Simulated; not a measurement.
# O6Au4, r2SCAN: a self-consistent calculation at fixed positions

Program: an electronic-structure code (development build), plane waves with its own PAW datasets. The cell matches entry 2105390 of the Crystallography Open Database, at 0.992 times its volume per atom.

## Input

Lengths are in Å, energies in eV and positions fractional. Keys for the starting density, mixing and convergence are left out.

```yaml
crystal:
  lattice:
    - [0.0, 0.0, 3.827987]
    - [0.0, -5.246277, 1.913993]
    - [6.396768, 0.0, -1.913993]
  atoms:
    - { symbol: O, position: [0.8107, 0.0, 0.0] }
    - { symbol: O, position: [0.5607, 0.5, 0.5] }
    - { symbol: O, position: [0.9391, 0.5332, 0.165] }
    - { symbol: O, position: [0.3073, 0.4668, 0.835] }
    - { symbol: O, position: [0.5241, 0.0332, 0.335] }
    - { symbol: O, position: [0.2223, 0.9668, 0.665] }
    - { symbol: Au, position: [0.5871, 0.7342, 0.9084] }
    - { symbol: Au, position: [0.4129, 0.2658, 0.0916] }
    - { symbol: Au, position: [0.4287, 0.2342, 0.5916] }
    - { symbol: Au, position: [0.0713, 0.7658, 0.4084] }
kpoints:
  mp_grid: { grid: [5, 4, 3], shift: [0.5, 0.5, 0.0] }
magnetization:
  spin_polarized: false
scf:
  occupations: { method: fermi_dirac }
  lower_state_search: "off"
hamiltonian:
  pseudopotentials: { kind: paw }
  xc: r2scan
basis:
  ecutwfc: 500
```

## Result

- Free energy: -56051.2546 eV per cell, -5605.1255 eV per atom (its zero depends on the PAW datasets)
- Energy extrapolated to zero smearing: -56051.2544 eV per cell
- Valence electrons: 112
- k-points at the start of the run: 30
- Spin: not polarised

Electrons near each atom are the smooth valence density's integral over a sphere (radii in Å: O 0.95, Au 1.40). The spheres may overlap, only waves up to 11 Å⁻¹ are summed, and the values aren't ionic charges.

| Atom | Electrons |
|---|---|
| O 1 | 5.70 |
| O 2 | 5.70 |
| O 3 | 5.68 |
| O 4 | 5.68 |
| O 5 | 5.68 |
| O 6 | 5.68 |
| Au 7 | 18.20 |
| Au 8 | 18.20 |
| Au 9 | 18.20 |
| Au 10 | 18.20 |

Long-wave Fourier components of the smooth valence density, as its integral over the cell times exp(-iG·r), in electrons:

| h k l | d, Å | Re | Im |
|---|---|---|---|
| 0 1 1 | 4.056 | -4.52 | 0.00 |
| 0 1 -1 | 4.056 | -4.52 | 0.00 |
| 1 0 0 | 3.462 | -25.7 | -11.5 |
| 1 0 -1 | 3.462 | -11.5 | 25.7 |
| 1 1 0 | 3.462 | -11.5 | 25.7 |
| 1 1 -1 | 3.462 | -25.7 | -11.5 |
| 0 0 2 | 3.198 | 20.2 | 0.00 |
| 1 1 1 | 2.749 | 0.23 | -4.53 |
| 1 0 1 | 2.749 | -4.53 | -0.23 |
| 1 0 -2 | 2.749 | 0.23 | -4.53 |
| 1 1 -2 | 2.749 | -4.53 | -0.23 |
| 0 1 2 | 2.731 | -35.6 | 0.00 |
| 0 1 -2 | 2.731 | 35.6 | 0.00 |
| 0 2 0 | 2.623 | -17.3 | 0.00 |

This state isn't known to be the ground state.
